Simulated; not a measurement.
# Hg3Pb, PBE: a self-consistent calculation at fixed positions

Program: an electronic-structure code (development build), plane waves with its own PAW datasets. The cell is a known structure type with other elements put in, then strained and with its atoms displaced. It was generated, and needn't be a real material.

## Input

Lengths are in Å, energies in eV and positions fractional. Keys for the starting density, mixing and convergence are left out.

```yaml
crystal:
  lattice:
    - [4.735807, 0.011197, -0.029432]
    - [0.011197, 4.666731, 0.031631]
    - [-0.029432, 0.031631, 4.665908]
  atoms:
    - { symbol: Hg, position: [0.963268, 0.510028, 0.500674] }
    - { symbol: Hg, position: [0.440266, 0.038076, 0.464549] }
    - { symbol: Hg, position: [0.511859, 0.50221, 0.044896] }
    - { symbol: Pb, position: [0.957028, 0.895934, 0.046268] }
kpoints:
  mp_grid: { grid: [4, 4, 4], shift: [0.0, 0.5, 0.5] }
magnetization:
  spin_polarized: false
scf:
  occupations: { method: fermi_dirac }
  lower_state_search: "off"
hamiltonian:
  pseudopotentials: { kind: paw }
  xc: pbe
basis:
  ecutwfc: 420
```

## Result

- Free energy: -53345.9477 eV per cell, -13336.4869 eV per atom (its zero depends on the PAW datasets)
- Energy extrapolated to zero smearing: -53345.9266 eV per cell
- Valence electrons: 74
- k-points at the start of the run: 32
- Spin: not polarised

Electrons near each atom are the smooth valence density's integral over a sphere (radii in Å: Hg 1.40, Pb 1.40). The spheres may overlap, only waves up to 11 Å⁻¹ are summed, and the values aren't ionic charges.

| Atom | Electrons |
|---|---|
| Hg 1 | 18.59 |
| Hg 2 | 18.54 |
| Hg 3 | 18.59 |
| Pb 4 | 12.03 |

Long-wave Fourier components of the smooth valence density, as its integral over the cell times exp(-iG·r), in electrons:

| h k l | d, Å | Re | Im |
|---|---|---|---|
| 1 0 0 | 4.736 | -5.38 | 1.78 |
| 0 1 0 | 4.666 | -8.35 | 3.74 |
| 0 0 1 | 4.665 | -6.46 | -11.0 |
| 1 0 -1 | 3.345 | -6.07 | 0.50 |
| 1 1 0 | 3.332 | -8.31 | 1.27 |
| 0 1 1 | 3.322 | -5.31 | 6.17 |
| 1 -1 0 | 3.316 | -2.86 | -15.6 |
| 1 0 1 | 3.303 | -6.42 | 9.08 |
| 0 1 -1 | 3.277 | -6.78 | 8.21 |
| 1 -1 -1 | 2.727 | 39.4 | 9.65 |
| 1 1 1 | 2.712 | 37.9 | 5.64 |
| 1 1 -1 | 2.710 | 36.1 | 9.31 |
| 1 -1 1 | 2.679 | 34.1 | 3.76 |
| 2 0 0 | 2.368 | 30.5 | 12.5 |

This state isn't known to be the ground state.
